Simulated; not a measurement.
# O8SiRb3, PBE: a self-consistent calculation at fixed positions

Program: an electronic-structure code (development build), plane waves with its own PAW datasets. The cell is a known structure type with other elements put in, then strained and with its atoms displaced. It was generated, and needn't be a real material.

## Input

Lengths are in Å, energies in eV and positions fractional. Keys for the starting density, mixing and convergence are left out.

```yaml
crystal:
  lattice:
    - [-3.487453, 3.48893, 3.981431]
    - [3.538893, -3.489543, 4.02697]
    - [3.452227, 3.454317, -3.981967]
  atoms:
    - { symbol: O, position: [0.357021, 0.339305, 0.284842] }
    - { symbol: O, position: [0.649257, 0.924889, 0.988846] }
    - { symbol: O, position: [0.048549, 0.081221, 0.724365] }
    - { symbol: O, position: [0.960022, 0.670811, 0.027895] }
    - { symbol: Si, position: [0.01126, 0.004604, 0.01714] }
    - { symbol: Rb, position: [0.487513, 0.50068, 0.989074] }
    - { symbol: O, position: [0.251103, 0.263455, 0.429248] }
    - { symbol: O, position: [0.728571, 0.159876, 0.997862] }
    - { symbol: O, position: [0.832719, 0.847302, 0.551125] }
    - { symbol: O, position: [0.14799, 0.732985, 0.997688] }
    - { symbol: Rb, position: [0.767759, 0.264224, 0.517743] }
    - { symbol: Rb, position: [0.235749, 0.744163, 0.486751] }
kpoints:
  mp_grid: { grid: [4, 4, 4], shift: [0.5, 0.5, 0.5] }
magnetization:
  spin_polarized: false
scf:
  occupations: { method: fermi_dirac }
  lower_state_search: "off"
hamiltonian:
  pseudopotentials: { kind: paw }
  xc: pbe
basis:
  ecutwfc: 420
```

## Result

- Free energy: -14964.4346 eV per cell, -1247.0362 eV per atom (its zero depends on the PAW datasets)
- Energy extrapolated to zero smearing: -14964.2847 eV per cell
- Valence electrons: 79
- k-points at the start of the run: 32
- Spin: not polarised

Electrons near each atom are the smooth valence density's integral over a sphere (radii in Å: O 0.95, Si 1.40, Rb 1.40). The spheres may overlap, only waves up to 11 Å⁻¹ are summed, and the values aren't ionic charges.

| Atom | Electrons |
|---|---|
| O 1 | 5.62 |
| O 2 | 5.62 |
| O 3 | 5.70 |
| O 4 | 5.97 |
| Si 5 | 3.18 |
| Rb 6 | 7.51 |
| O 7 | 5.60 |
| O 8 | 5.62 |
| O 9 | 5.67 |
| O 10 | 5.92 |
| Rb 11 | 7.53 |
| Rb 12 | 7.53 |

Long-wave Fourier components of the smooth valence density, as its integral over the cell times exp(-iG·r), in electrons:

| h k l | d, Å | Re | Im |
|---|---|---|---|
| 0 1 0 | 5.300 | 3.86 | -0.26 |
| 0 1 -1 | 5.246 | 2.10 | 1.16 |
| 1 0 0 | 5.246 | 5.94 | -0.49 |
| 1 0 -1 | 5.233 | 3.86 | 0.22 |
| 1 -1 0 | 4.951 | 5.37 | 1.30 |
| 0 0 1 | 4.901 | 5.09 | -0.64 |
| 1 1 -1 | 4.004 | -5.44 | 0.70 |
| 1 -1 -1 | 3.495 | -2.11 | -0.03 |
| 1 -1 1 | 3.471 | -7.44 | -1.08 |
| 0 2 -1 | 3.127 | 7.57 | -16.6 |
| 1 1 0 | 3.115 | 8.62 | 16.2 |
| 2 0 -1 | 3.099 | 10.2 | -16.1 |
| 1 1 -2 | 3.087 | 7.87 | 16.3 |
| 1 -2 0 | 2.930 | -6.77 | 15.7 |

This state isn't known to be the ground state.
